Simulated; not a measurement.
# C4OPNH12, a composed functional: a self-consistent calculation at fixed positions

Program: an electronic-structure code (development build), plane waves with its own PAW datasets. The system is an isolated atom, molecule or cluster in a periodic box.

## Input

Lengths are in Å, energies in eV and positions fractional. Keys for the starting density, mixing and convergence are left out.

```yaml
crystal:
  lattice:
    - [15.280338, 0.0, 0.0]
    - [0.0, 14.635899, 0.0]
    - [0.0, 0.0, 14.774925]
  atoms:
    - { symbol: C, position: [0.483159089, 0.509908834, 0.489278307] }
    - { symbol: C, position: [0.504856438, 0.601080331, 0.534620981] }
    - { symbol: O, position: [0.408075098, 0.473658398, 0.512288721] }
    - { symbol: C, position: [0.47576168, 0.537135081, 0.388977989] }
    - { symbol: C, position: [0.411114777, 0.446473739, 0.604914266] }
    - { symbol: P, position: [0.577654217, 0.435926145, 0.494173981] }
    - { symbol: "N", position: [0.601164989, 0.440554206, 0.614206917] }
    - { symbol: H, position: [0.552935559, 0.638358099, 0.501290211] }
    - { symbol: H, position: [0.444592262, 0.649068393, 0.540160551] }
    - { symbol: H, position: [0.525057418, 0.589116162, 0.604013044] }
    - { symbol: H, position: [0.533001767, 0.565670282, 0.366039551] }
    - { symbol: H, position: [0.412838249, 0.585207711, 0.387858522] }
    - { symbol: H, position: [0.465636712, 0.478122298, 0.347629483] }
    - { symbol: H, position: [0.443893825, 0.379361353, 0.620080047] }
    - { symbol: H, position: [0.431338649, 0.495116583, 0.652370517] }
    - { symbol: H, position: [0.33613128, 0.424580621, 0.633260927] }
    - { symbol: H, position: [0.532890041, 0.350931607, 0.498102045] }
    - { symbol: H, position: [0.66386872, 0.45877977, 0.623094911] }
    - { symbol: H, position: [0.582839507, 0.380741903, 0.633533918] }
kpoints:
  mp_grid: { grid: [1, 1, 1], shift: [0.0, 0.0, 0.0] }
magnetization:
  spin_polarized: false
scf:
  occupations: { method: fixed }
  lower_state_search: "off"
hamiltonian:
  pseudopotentials: { kind: paw }
  xc:
    exchange: { pbe: { weight: 1.0, kappa: 0.842, mu: 0.1025 } }
    correlation: lyp
basis:
  ecutwfc: 420
```

## Result

- Free energy: -2832.3618 eV per cell, -149.0717 eV per atom (its zero depends on the PAW datasets)
- Valence electrons: 44
- k-points at the start of the run: 1
- Spin: not polarised

Electrons near each atom are the smooth valence density's integral over a sphere (radii in Å: C 1.06, O 0.95, P 1.39, N 1.02, H 0.66). The spheres may overlap, only waves up to 11 Å⁻¹ are summed, and the values aren't ionic charges.

| Atom | Electrons |
|---|---|
| C 1 | 5.11 |
| C 2 | 4.64 |
| O 3 | 6.07 |
| C 4 | 4.63 |
| C 5 | 4.60 |
| P 6 | 5.36 |
| N 7 | 5.39 |
| H 8 | 0.93 |
| H 9 | 0.78 |
| H 10 | 0.88 |
| H 11 | 0.95 |
| H 12 | 0.75 |
| H 13 | 0.90 |
| H 14 | 0.84 |
| H 15 | 0.93 |
| H 16 | 0.70 |
| H 17 | 0.75 |
| H 18 | 0.98 |
| H 19 | 1.06 |

Long-wave Fourier components of the smooth valence density, as its integral over the cell times exp(-iG·r), in electrons:

| h k l | d, Å | Re | Im |
|---|---|---|---|
| 1 0 0 | 15.280 | -38.3 | -1.50 |
| 0 0 1 | 14.775 | -37.2 | 6.15 |
| 0 1 0 | 14.636 | -38.9 | -2.49 |
| 1 0 1 | 10.622 | 31.7 | -2.93 |
| 1 0 -1 | 10.622 | 33.4 | 5.76 |
| 1 1 0 | 10.570 | 34.8 | 2.93 |
| 1 -1 0 | 10.570 | 32.9 | 0.54 |
| 0 1 1 | 10.398 | 36.2 | -3.44 |
| 0 1 -1 | 10.398 | 29.4 | 6.83 |
| 1 1 1 | 8.596 | -31.3 | 1.14 |
| 1 1 -1 | 8.596 | -27.6 | -5.79 |
| 1 -1 1 | 8.596 | -24.4 | 2.60 |
| 1 -1 -1 | 8.596 | -31.3 | -4.52 |
| 2 0 0 | 7.640 | 24.6 | 2.85 |

This state isn't known to be the ground state.
